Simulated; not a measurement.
# Au4Pb2P4, PBE: a self-consistent calculation at fixed positions

Program: an electronic-structure code (development build), plane waves with its own PAW datasets. The cell is strained, with displaced atoms. It was generated, and needn't be a real material.

## Input

Lengths are in Å, energies in eV and positions fractional. Keys for the starting density, mixing and convergence are left out.

```yaml
crystal:
  lattice:
    - [3.348399, -0.014769, 0.031509]
    - [1.700146, -5.846791, -0.114063]
    - [-0.109219, -0.256139, -11.396164]
  atoms:
    - { symbol: Au, position: [0.246721, 0.549373, 0.750702] }
    - { symbol: Au, position: [0.774641, 0.443087, 0.251006] }
    - { symbol: Au, position: [0.003742, 0.999698, 0.005196] }
    - { symbol: Au, position: [0.996575, 0.997281, 0.504819] }
    - { symbol: Pb, position: [0.487261, 0.041514, 0.751441] }
    - { symbol: Pb, position: [0.521699, 0.947621, 0.253632] }
    - { symbol: P, position: [0.202358, 0.605835, 0.953213] }
    - { symbol: P, position: [0.79931, 0.407129, 0.454969] }
    - { symbol: P, position: [0.789586, 0.412571, 0.043815] }
    - { symbol: P, position: [0.205018, 0.60495, 0.540746] }
kpoints:
  mp_grid: { grid: [6, 3, 2], shift: [0.5, 0.0, 0.5] }
magnetization:
  spin_polarized: false
scf:
  occupations: { method: fermi_dirac }
  lower_state_search: "off"
hamiltonian:
  pseudopotentials: { kind: paw }
  xc: pbe
basis:
  ecutwfc: 420
```

## Result

- Free energy: -79434.4048 eV per cell, -7943.4405 eV per atom (its zero depends on the PAW datasets)
- Energy extrapolated to zero smearing: -79434.3500 eV per cell
- Valence electrons: 124
- k-points at the start of the run: 18
- Spin: not polarised

Electrons near each atom are the smooth valence density's integral over a sphere (radii in Å: Au 1.40, Pb 1.40, P 1.39). The spheres may overlap, only waves up to 11 Å⁻¹ are summed, and the values aren't ionic charges.

| Atom | Electrons |
|---|---|
| Au 1 | 17.92 |
| Au 2 | 17.95 |
| Au 3 | 17.84 |
| Au 4 | 17.91 |
| Pb 5 | 11.90 |
| Pb 6 | 11.90 |
| P 7 | 4.89 |
| P 8 | 4.83 |
| P 9 | 4.82 |
| P 10 | 4.87 |

Long-wave Fourier components of the smooth valence density, as its integral over the cell times exp(-iG·r), in electrons:

| h k l | d, Å | Re | Im |
|---|---|---|---|
| 0 0 1 | 11.386 | -0.25 | -0.08 |
| 0 1 0 | 5.835 | 11.6 | 0.91 |
| 0 0 2 | 5.693 | -10.2 | -0.71 |
| 0 1 1 | 5.290 | -6.43 | -0.15 |
| 0 1 -1 | 5.101 | 6.09 | -0.27 |
| 0 1 2 | 4.169 | 30.0 | -0.99 |
| 0 1 -2 | 3.986 | 29.9 | 2.31 |
| 0 0 3 | 3.795 | 0.29 | -0.17 |
| 0 1 3 | 3.249 | 0.47 | -0.05 |
| 1 1 0 | 3.226 | 17.8 | -0.25 |
| 1 0 0 | 3.210 | 13.3 | 0.28 |
| 0 1 -3 | 3.118 | -0.01 | -0.28 |
| 1 0 -1 | 3.115 | -27.6 | 1.03 |
| 1 1 -1 | 3.109 | 28.3 | -1.60 |

This state isn't known to be the ground state.
